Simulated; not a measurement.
# SiF6, PBE: a self-consistent calculation at fixed positions

Program: an electronic-structure code (development build), plane waves with its own PAW datasets. The system is an isolated atom, molecule or cluster in a periodic box.

## Input

Lengths are in Å, energies in eV and positions fractional. Keys for the starting density, mixing and convergence are left out.

```yaml
crystal:
  lattice:
    - [10.875088, 0.0, 0.0]
    - [0.0, 10.875088, 0.0]
    - [0.0, 0.0, 10.875088]
  atoms:
    - { symbol: Si, position: [0.5, 0.5, 0.5] }
    - { symbol: F, position: [0.645396935, 0.5, 0.5] }
    - { symbol: F, position: [0.5, 0.645396935, 0.5] }
    - { symbol: F, position: [0.354603065, 0.5, 0.5] }
    - { symbol: F, position: [0.5, 0.354603065, 0.5] }
    - { symbol: F, position: [0.5, 0.5, 0.645396935] }
    - { symbol: F, position: [0.5, 0.5, 0.354603065] }
kpoints:
  mp_grid: { grid: [1, 1, 1], shift: [0.0, 0.0, 0.0] }
magnetization:
  spin_polarized: false
scf:
  occupations: { method: fermi_dirac }
  lower_state_search: "off"
hamiltonian:
  pseudopotentials: { kind: paw }
  xc: pbe
basis:
  ecutwfc: 420
```

## Result

- Free energy: -5482.2494 eV per cell, -783.1785 eV per atom (its zero depends on the PAW datasets)
- Energy extrapolated to zero smearing: -5482.0583 eV per cell
- Valence electrons: 46
- k-points at the start of the run: 1
- Spin: not polarised

Electrons near each atom are the smooth valence density's integral over a sphere (radii in Å: Si 1.40, F 0.96). The spheres may overlap, only waves up to 11 Å⁻¹ are summed, and the values aren't ionic charges.

| Atom | Electrons |
|---|---|
| Si 1 | 11.49 |
| F 2 | 6.71 |
| F 3 | 6.71 |
| F 4 | 6.71 |
| F 5 | 6.71 |
| F 6 | 6.71 |
| F 7 | 6.71 |

Long-wave Fourier components of the smooth valence density, as its integral over the cell times exp(-iG·r), in electrons:

| h k l | d, Å | Re | Im |
|---|---|---|---|
| 0 0 1 | 10.875 | -39.3 | 0.00 |
| 0 1 0 | 10.875 | -39.3 | 0.00 |
| 1 0 0 | 10.875 | -39.3 | 0.00 |
| 0 1 1 | 7.690 | 33.0 | 0.00 |
| 0 1 -1 | 7.690 | 33.0 | 0.00 |
| 1 0 1 | 7.690 | 33.0 | 0.00 |
| 1 0 -1 | 7.690 | 33.0 | 0.00 |
| 1 1 0 | 7.690 | 33.0 | 0.00 |
| 1 -1 0 | 7.690 | 33.0 | 0.00 |
| 1 1 1 | 6.279 | -26.9 | 0.00 |
| 1 1 -1 | 6.279 | -26.9 | 0.00 |
| 1 -1 1 | 6.279 | -26.9 | 0.00 |
| 1 -1 -1 | 6.279 | -26.9 | 0.00 |
| 0 0 2 | 5.438 | 25.0 | 0.00 |

This state isn't known to be the ground state.
